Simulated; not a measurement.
# Si6N8, a composed functional: a self-consistent calculation at fixed positions

Program: an electronic-structure code (development build), plane waves with its own PAW datasets. The cell matches entry 2102555 of the Crystallography Open Database, at 0.975 times its volume per atom.

## Input

Lengths are in Å, energies in eV and positions fractional. Keys for the starting density, mixing and convergence are left out.

```yaml
crystal:
  lattice:
    - [7.53765741, 0.0, 0.0]
    - [-3.7688287, 6.52780764, 0.0]
    - [0.0, 0.0, 2.8814039]
  atoms:
    - { symbol: Si, position: [0.76847, 0.17453, 0.25] }
    - { symbol: Si, position: [0.59394, 0.76847, 0.75] }
    - { symbol: Si, position: [0.82547, 0.59394, 0.25] }
    - { symbol: Si, position: [0.23153, 0.82547, 0.75] }
    - { symbol: Si, position: [0.40606, 0.23153, 0.25] }
    - { symbol: Si, position: [0.17453, 0.40606, 0.75] }
    - { symbol: "N", position: [0.03054, 0.33023, 0.2459] }
    - { symbol: "N", position: [0.70031, 0.03054, 0.7459] }
    - { symbol: "N", position: [0.66977, 0.70031, 0.2459] }
    - { symbol: "N", position: [0.96946, 0.66977, 0.7459] }
    - { symbol: "N", position: [0.29969, 0.96946, 0.2459] }
    - { symbol: "N", position: [0.33023, 0.29969, 0.7459] }
    - { symbol: "N", position: [0.66666, 0.33333, 0.2502] }
    - { symbol: "N", position: [0.33333, 0.66666, 0.7502] }
kpoints:
  mp_grid: { grid: [3, 3, 6], shift: [0.0, 0.0, 0.0] }
magnetization:
  spin_polarized: false
scf:
  occupations: { method: methfessel_paxton, width: 0.0274 }
  lower_state_search: "off"
hamiltonian:
  pseudopotentials: { kind: paw }
  xc:
    exchange: { pbe: { weight: 1.0, kappa: 0.806, mu: 0.1446 } }
    correlation: pbesol
basis:
  ecutwfc: 420
```

## Result

- Free energy: -6808.5067 eV per cell, -486.3219 eV per atom (its zero depends on the PAW datasets)
- Energy extrapolated to zero smearing: -6808.5067 eV per cell
- Valence electrons: 64
- k-points at the start of the run: 12
- Spin: not polarised

Electrons near each atom are the smooth valence density's integral over a sphere (radii in Å: Si 1.40, N 1.02). The spheres may overlap, only waves up to 11 Å⁻¹ are summed, and the values aren't ionic charges.

| Atom | Electrons |
|---|---|
| Si 1 | 5.86 |
| Si 2 | 5.86 |
| Si 3 | 5.86 |
| Si 4 | 5.86 |
| Si 5 | 5.86 |
| Si 6 | 5.86 |
| N 7 | 5.37 |
| N 8 | 5.37 |
| N 9 | 5.37 |
| N 10 | 5.37 |
| N 11 | 5.37 |
| N 12 | 5.37 |
| N 13 | 5.40 |
| N 14 | 5.40 |

Long-wave Fourier components of the smooth valence density, as its integral over the cell times exp(-iG·r), in electrons:

| h k l | d, Å | Re | Im |
|---|---|---|---|
| 0 1 0 | 6.528 | -4.39 | 0.00 |
| 1 0 0 | 6.528 | -4.39 | 0.00 |
| 1 -1 0 | 6.528 | -4.39 | 0.00 |
| 1 1 0 | 3.769 | -5.35 | 0.00 |
| 1 -2 0 | 3.769 | -5.35 | 0.00 |
| 2 -1 0 | 3.769 | -5.35 | 0.00 |
| 0 2 0 | 3.264 | -9.66 | 0.00 |
| 2 0 0 | 3.264 | -9.66 | 0.00 |
| 2 -2 0 | 3.264 | -9.66 | 0.00 |
| 0 1 1 | 2.636 | -5.49 | 0.05 |
| 0 1 -1 | 2.636 | 5.49 | 0.05 |
| 1 0 1 | 2.636 | 5.49 | -0.05 |
| 1 0 -1 | 2.636 | -5.49 | -0.05 |
| 1 -1 1 | 2.636 | -5.49 | 0.05 |

This state isn't known to be the ground state.
